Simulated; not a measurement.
# Be3F6, PBE: a self-consistent calculation at fixed positions

Program: an electronic-structure code (development build), plane waves with its own PAW datasets. The cell matches entry 1537223 of the Crystallography Open Database, at 1.007 times its volume per atom.

## Input

Lengths are in Å, energies in eV and positions fractional. Keys for the starting density, mixing and convergence are left out.

```yaml
crystal:
  lattice:
    - [4.698872, 0.0, 0.0]
    - [-2.349436, 4.069346, 0.0]
    - [0.0, 0.0, 5.197025]
  atoms:
    - { symbol: Be, position: [0.47, 0.0, 0.3333] }
    - { symbol: Be, position: [0.0, 0.47, 0.66663] }
    - { symbol: Be, position: [0.53, 0.53, 0.99997] }
    - { symbol: F, position: [0.419, 0.269, 0.213] }
    - { symbol: F, position: [0.731, 0.15, 0.54633] }
    - { symbol: F, position: [0.85, 0.581, 0.87967] }
    - { symbol: F, position: [0.269, 0.419, 0.787] }
    - { symbol: F, position: [0.15, 0.731, 0.45367] }
    - { symbol: F, position: [0.581, 0.85, 0.12033] }
kpoints:
  mp_grid: { grid: [5, 5, 4], shift: [0.0, 0.0, 0.5] }
magnetization:
  spin_polarized: false
scf:
  occupations: { method: fermi_dirac }
  lower_state_search: "off"
hamiltonian:
  pseudopotentials: { kind: paw }
  xc: pbe
basis:
  ecutwfc: 420
```

## Result

- Free energy: -5141.0115 eV per cell, -571.2235 eV per atom (its zero depends on the PAW datasets)
- Energy extrapolated to zero smearing: -5141.0115 eV per cell
- Valence electrons: 48
- k-points at the start of the run: 18
- Spin: not polarised

Electrons near each atom are the smooth valence density's integral over a sphere (radii in Å: Be 1.31, F 0.96). The spheres may overlap, only waves up to 11 Å⁻¹ are summed, and the values aren't ionic charges.

| Atom | Electrons |
|---|---|
| Be 1 | 6.07 |
| Be 2 | 6.07 |
| Be 3 | 6.07 |
| F 4 | 6.84 |
| F 5 | 6.84 |
| F 6 | 6.84 |
| F 7 | 6.84 |
| F 8 | 6.84 |
| F 9 | 6.84 |

Long-wave Fourier components of the smooth valence density, as its integral over the cell times exp(-iG·r), in electrons:

| h k l | d, Å | Re | Im |
|---|---|---|---|
| 0 1 0 | 4.069 | -5.76 | 0.00 |
| 1 0 0 | 4.069 | -5.76 | 0.00 |
| 1 -1 0 | 4.069 | -5.76 | 0.00 |
| 0 1 1 | 3.204 | -4.07 | -7.05 |
| 0 1 -1 | 3.204 | -7.02 | 12.2 |
| 1 0 1 | 3.204 | -7.02 | 12.2 |
| 1 0 -1 | 3.204 | -4.07 | -7.04 |
| 1 -1 1 | 3.204 | 8.14 | 0.00 |
| 1 -1 -1 | 3.204 | 14.0 | 0.00 |
| 1 1 0 | 2.349 | -5.33 | 10.9 |
| 1 -2 0 | 2.349 | -5.33 | 10.9 |
| 2 -1 0 | 2.349 | -5.33 | -10.9 |
| 0 1 2 | 2.190 | 1.46 | -2.53 |
| 0 1 -2 | 2.190 | 9.38 | 16.3 |

This state isn't known to be the ground state.
